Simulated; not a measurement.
# I2O2Cl2, PBE: a self-consistent calculation at fixed positions

Program: an electronic-structure code (development build), plane waves with its own PAW datasets. The cell is strained, with displaced atoms. It was generated, and needn't be a real material.

## Input

Lengths are in Å, energies in eV and positions fractional. Keys for the starting density, mixing and convergence are left out.

```yaml
crystal:
  lattice:
    - [4.149466, -0.00176, -0.001536]
    - [-0.001525, 3.602913, -0.002666]
    - [-0.003054, -0.006115, 8.255789]
  atoms:
    - { symbol: I, position: [0.950222, 0.496671, 0.12016] }
    - { symbol: I, position: [0.490495, 0.005603, 0.878062] }
    - { symbol: O, position: [0.978023, 0.017297, 0.968776] }
    - { symbol: O, position: [0.509063, 0.460026, 0.029528] }
    - { symbol: Cl, position: [0.994733, 0.010693, 0.339702] }
    - { symbol: Cl, position: [0.496598, 0.51429, 0.63594] }
kpoints:
  mp_grid: { grid: [4, 5, 2], shift: [0.5, 0.5, 0.5] }
magnetization:
  spin_polarized: false
scf:
  occupations: { method: fermi_dirac }
  lower_state_search: "off"
hamiltonian:
  pseudopotentials: { kind: paw }
  xc: pbe
basis:
  ecutwfc: 420
```

## Result

- Free energy: -18310.4352 eV per cell, -3051.7392 eV per atom (its zero depends on the PAW datasets)
- Energy extrapolated to zero smearing: -18310.3872 eV per cell
- Valence electrons: 60
- k-points at the start of the run: 20
- Spin: not polarised

Electrons near each atom are the smooth valence density's integral over a sphere (radii in Å: I 1.40, O 0.95, Cl 1.28). The spheres may overlap, only waves up to 11 Å⁻¹ are summed, and the values aren't ionic charges.

| Atom | Electrons |
|---|---|
| I 1 | 15.26 |
| I 2 | 15.15 |
| O 3 | 5.68 |
| O 4 | 5.74 |
| Cl 5 | 6.21 |
| Cl 6 | 6.16 |

Long-wave Fourier components of the smooth valence density, as its integral over the cell times exp(-iG·r), in electrons:

| h k l | d, Å | Re | Im |
|---|---|---|---|
| 0 0 1 | 8.256 | 26.1 | -0.36 |
| 1 0 0 | 4.149 | -0.68 | 4.11 |
| 0 0 2 | 4.128 | 7.91 | -0.35 |
| 1 0 -1 | 3.709 | -2.86 | 23.9 |
| 1 0 1 | 3.706 | 3.25 | -17.9 |
| 0 1 0 | 3.603 | 0.09 | -2.24 |
| 0 1 -1 | 3.304 | 0.99 | -12.3 |
| 0 1 1 | 3.300 | 0.03 | 8.09 |
| 1 0 -2 | 2.928 | -4.10 | 10.3 |
| 1 0 2 | 2.925 | 2.40 | -8.70 |
| 0 0 3 | 2.752 | 0.60 | 1.27 |
| 1 -1 0 | 2.722 | -4.07 | -3.10 |
| 1 1 0 | 2.719 | -3.76 | -2.62 |
| 0 1 -2 | 2.716 | -1.39 | -28.2 |

This state isn't known to be the ground state.
